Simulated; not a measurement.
# La4Si8Al4, PBE: a self-consistent calculation at fixed positions

Program: an electronic-structure code (development build), plane waves with its own PAW datasets. The cell is a slab in vacuum. It was generated, and needn't be a real material.

## Input

Lengths are in Å, energies in eV and positions fractional. Keys for the starting density, mixing and convergence are left out.

```yaml
crystal:
  lattice:
    - [4.284939, 0.0, 0.0]
    - [-1.836323, -12.196414, 0.0]
    - [0.0, 0.0, 22.96473811]
  atoms:
    - { symbol: La, position: [0.867382, 0.217236, 0.39280079] }
    - { symbol: La, position: [0.440837, 0.301435, 0.54902578] }
    - { symbol: La, position: [0.70557, 0.869212, 0.45095493] }
    - { symbol: La, position: [0.248731, 0.957074, 0.60891984] }
    - { symbol: Si, position: [0.248841, 0.008898, 0.37013268] }
    - { symbol: Si, position: [0.809327, 0.094837, 0.52623134] }
    - { symbol: Si, position: [0.304029, 0.076472, 0.46979161] }
    - { symbol: Si, position: [0.874732, 0.168619, 0.62986732] }
    - { symbol: Si, position: [0.976813, 0.425657, 0.46777664] }
    - { symbol: Si, position: [0.537021, 0.515618, 0.62905337] }
    - { symbol: Si, position: [0.593895, 0.662569, 0.37407612] }
    - { symbol: Si, position: [0.123218, 0.741269, 0.52802602] }
    - { symbol: Al, position: [0.088611, 0.631016, 0.43586691] }
    - { symbol: Al, position: [0.634464, 0.722568, 0.59100912] }
    - { symbol: Al, position: [0.472228, 0.454307, 0.40736048] }
    - { symbol: Al, position: [0.047224, 0.534962, 0.56694957] }
kpoints:
  mp_grid: { grid: [4, 2, 1], shift: [0.5, 0.5, 0.0] }
magnetization:
  spin_polarized: false
scf:
  occupations: { method: fermi_dirac, width: 0.0594 }
  lower_state_search: "off"
hamiltonian:
  pseudopotentials: { kind: paw }
  xc: pbe
efield:
  axis: 3
  dipole_correction: true
  amplitude: -0.268
basis:
  ecutwfc: 420
```

## Result

- Free energy: -32236.7925 eV per cell, -2014.7995 eV per atom (its zero depends on the PAW datasets)
- Energy extrapolated to zero smearing: -32236.7126 eV per cell
- Valence electrons: 88
- k-points at the start of the run: 4
- Spin: not polarised

Electrons near each atom are the smooth valence density's integral over a sphere (radii in Å: La 1.40, Si 1.40, Al 1.40). The spheres may overlap, only waves up to 11 Å⁻¹ are summed, and the values aren't ionic charges.

| Atom | Electrons |
|---|---|
| La 1 | 8.14 |
| La 2 | 8.15 |
| La 3 | 8.16 |
| La 4 | 8.12 |
| Si 5 | 3.01 |
| Si 6 | 3.27 |
| Si 7 | 3.31 |
| Si 8 | 2.97 |
| Si 9 | 3.35 |
| Si 10 | 3.06 |
| Si 11 | 3.06 |
| Si 12 | 3.35 |
| Al 13 | 2.06 |
| Al 14 | 1.92 |
| Al 15 | 1.94 |
| Al 16 | 1.99 |

Long-wave Fourier components of the smooth valence density, as its integral over the cell times exp(-iG·r), in electrons:

| h k l | d, Å | Re | Im |
|---|---|---|---|
| 0 0 1 | 22.965 | -73.7 | 0.10 |
| 0 1 0 | 12.196 | 10.6 | -6.58 |
| 0 0 2 | 11.482 | 39.7 | 0.17 |
| 0 1 1 | 10.771 | -9.19 | 5.63 |
| 0 1 -1 | 10.771 | -8.05 | 5.02 |
| 0 1 2 | 8.360 | 4.18 | -2.55 |
| 0 1 -2 | 8.360 | 3.30 | -2.07 |
| 0 0 3 | 7.655 | -5.04 | -0.71 |
| 0 1 3 | 6.484 | 2.29 | -1.41 |
| 0 1 -3 | 6.484 | 0.19 | -0.15 |
| 0 2 0 | 6.098 | -1.51 | 2.22 |
| 0 2 1 | 5.894 | -0.09 | 1.17 |
| 0 2 -1 | 5.894 | 4.63 | -8.23 |
| 0 0 4 | 5.741 | -14.9 | 1.06 |

This state isn't known to be the ground state.
